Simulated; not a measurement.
# S4Rb2Pd3, r2SCAN: a self-consistent calculation at fixed positions

Program: an electronic-structure code (development build), plane waves with its own PAW datasets. The cell is a known structure type with other elements put in, at an estimated volume. It was generated, and needn't be a real material.

## Input

Lengths are in Å, energies in eV and positions fractional. Keys for the starting density, mixing and convergence are left out.

```yaml
crystal:
  lattice:
    - [3.090607, 0.0, 5.2301]
    - [3.091839, -6.907981, 0.0]
    - [3.09307, 0.0, -5.2301]
  atoms:
    - { symbol: S, position: [0.557, 0.214, 0.22] }
    - { symbol: S, position: [0.229, 0.214, 0.566] }
    - { symbol: S, position: [0.443, 0.786, 0.78] }
    - { symbol: S, position: [0.771, 0.786, 0.434] }
    - { symbol: Rb, position: [0.163, 0.674, 0.163] }
    - { symbol: Rb, position: [0.837, 0.326, 0.837] }
    - { symbol: Pd, position: [0.5, 0.0, 0.5] }
    - { symbol: Pd, position: [0.0, 0.0, 0.5] }
    - { symbol: Pd, position: [0.5, 0.0, 0.0] }
kpoints:
  mp_grid: { grid: [4, 3, 4], shift: [0.5, 0.0, 0.5] }
magnetization:
  spin_polarized: false
scf:
  occupations: { method: fermi_dirac }
  lower_state_search: "off"
hamiltonian:
  pseudopotentials: { kind: paw }
  xc: r2scan
basis:
  ecutwfc: 500
```

## Result

- Free energy: -31144.0246 eV per cell, -3460.4472 eV per atom (its zero depends on the PAW datasets)
- Energy extrapolated to zero smearing: -31144.0244 eV per cell
- Valence electrons: 96
- k-points at the start of the run: 24
- Spin: not polarised

Electrons near each atom are the smooth valence density's integral over a sphere (radii in Å: S 1.32, Rb 1.40, Pd 1.40). The spheres may overlap, only waves up to 11 Å⁻¹ are summed, and the values aren't ionic charges.

| Atom | Electrons |
|---|---|
| S 1 | 5.56 |
| S 2 | 5.56 |
| S 3 | 5.56 |
| S 4 | 5.56 |
| Rb 5 | 7.45 |
| Rb 6 | 7.45 |
| Pd 7 | 17.70 |
| Pd 8 | 17.63 |
| Pd 9 | 17.74 |

Long-wave Fourier components of the smooth valence density, as the integral over the cell of the density times exp(-iG·r), in electrons:

| h k l | d, Å | Re | Im |
|---|---|---|---|
| 0 1 0 | 6.908 | 47.1 | 0.00 |
| 1 0 -1 | 5.230 | -11.9 | 0.00 |
| 0 1 1 | 4.968 | -15.0 | 0.00 |
| 0 0 1 | 4.968 | -15.0 | 0.00 |
| 1 0 0 | 4.967 | -15.7 | 0.00 |
| 1 1 0 | 4.967 | -15.7 | 0.00 |
| 1 1 -1 | 4.170 | -21.1 | 0.00 |
| 1 -1 -1 | 4.170 | -21.1 | 0.00 |
| 0 2 1 | 3.483 | -20.0 | 0.00 |
| 0 1 -1 | 3.483 | -20.0 | 0.00 |
| 1 2 0 | 3.483 | -19.7 | 0.00 |
| 1 -1 0 | 3.483 | -19.7 | 0.00 |
| 0 2 0 | 3.454 | 21.2 | 0.00 |
| 1 1 1 | 3.092 | 7.64 | 0.00 |

This state isn't known to be the ground state.
